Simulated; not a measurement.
# Be2Si, r2SCAN: a self-consistent calculation at fixed positions

Program: an electronic-structure code (development build), plane waves with its own PAW datasets. The cell is a known structure type with other elements put in, at an estimated volume. It was generated, and needn't be a real material.

## Input

Lengths are in Å, energies in eV and positions fractional. Keys for the starting density, mixing and convergence are left out.

```yaml
crystal:
  lattice:
    - [0.0, 2.636692, 2.636692]
    - [2.636692, 0.0, 2.636692]
    - [2.636692, 2.636692, 0.0]
  atoms:
    - { symbol: Be, position: [0.25, 0.25, 0.25] }
    - { symbol: Be, position: [0.75, 0.75, 0.75] }
    - { symbol: Si, position: [0.0, 0.0, 0.0] }
kpoints:
  mp_grid: { grid: [6, 6, 6], shift: [0.0, 0.0, 0.0] }
magnetization:
  spin_polarized: false
scf:
  occupations: { method: fermi_dirac, width: 0.1195 }
  lower_state_search: "off"
hamiltonian:
  pseudopotentials: { kind: paw }
  xc: r2scan
basis:
  ecutwfc: 500
```

## Result

- Free energy: -824.9760 eV per cell, -274.9920 eV per atom (its zero depends on the PAW datasets)
- Energy extrapolated to zero smearing: -824.9678 eV per cell
- Valence electrons: 8
- k-points at the start of the run: 16
- Spin: not polarised

Electrons near each atom are the smooth valence density's integral over a sphere (radii in Å: Be 1.31, Si 1.40). The spheres may overlap, only waves up to 11 Å⁻¹ are summed, and the values aren't ionic charges.

| Atom | Electrons |
|---|---|
| Be 1 | 2.04 |
| Be 2 | 2.04 |
| Si 3 | 3.79 |

Long-wave Fourier components of the smooth valence density, as its integral over the cell times exp(-iG·r), in electrons:

| h k l | d, Å | Re | Im |
|---|---|---|---|
| 0 1 0 | 3.045 | 1.18 | 0.00 |
| 1 0 0 | 3.045 | 1.18 | 0.00 |
| 1 1 1 | 3.045 | 1.18 | 0.00 |
| 0 0 1 | 3.045 | 1.18 | 0.00 |
| 1 -1 0 | 1.864 | -0.15 | 0.00 |
| 0 1 -1 | 1.864 | -0.15 | 0.00 |
| 1 0 -1 | 1.864 | -0.15 | 0.00 |
| 1 2 1 | 1.864 | -0.15 | 0.00 |
| 2 1 1 | 1.864 | -0.15 | 0.00 |
| 1 1 2 | 1.864 | -0.15 | 0.00 |
| 0 2 1 | 1.590 | -0.26 | 0.00 |
| 1 2 0 | 1.590 | -0.26 | 0.00 |
| 1 -1 1 | 1.590 | -0.26 | 0.00 |
| 1 -1 -1 | 1.590 | -0.26 | 0.00 |

This state isn't known to be the ground state.
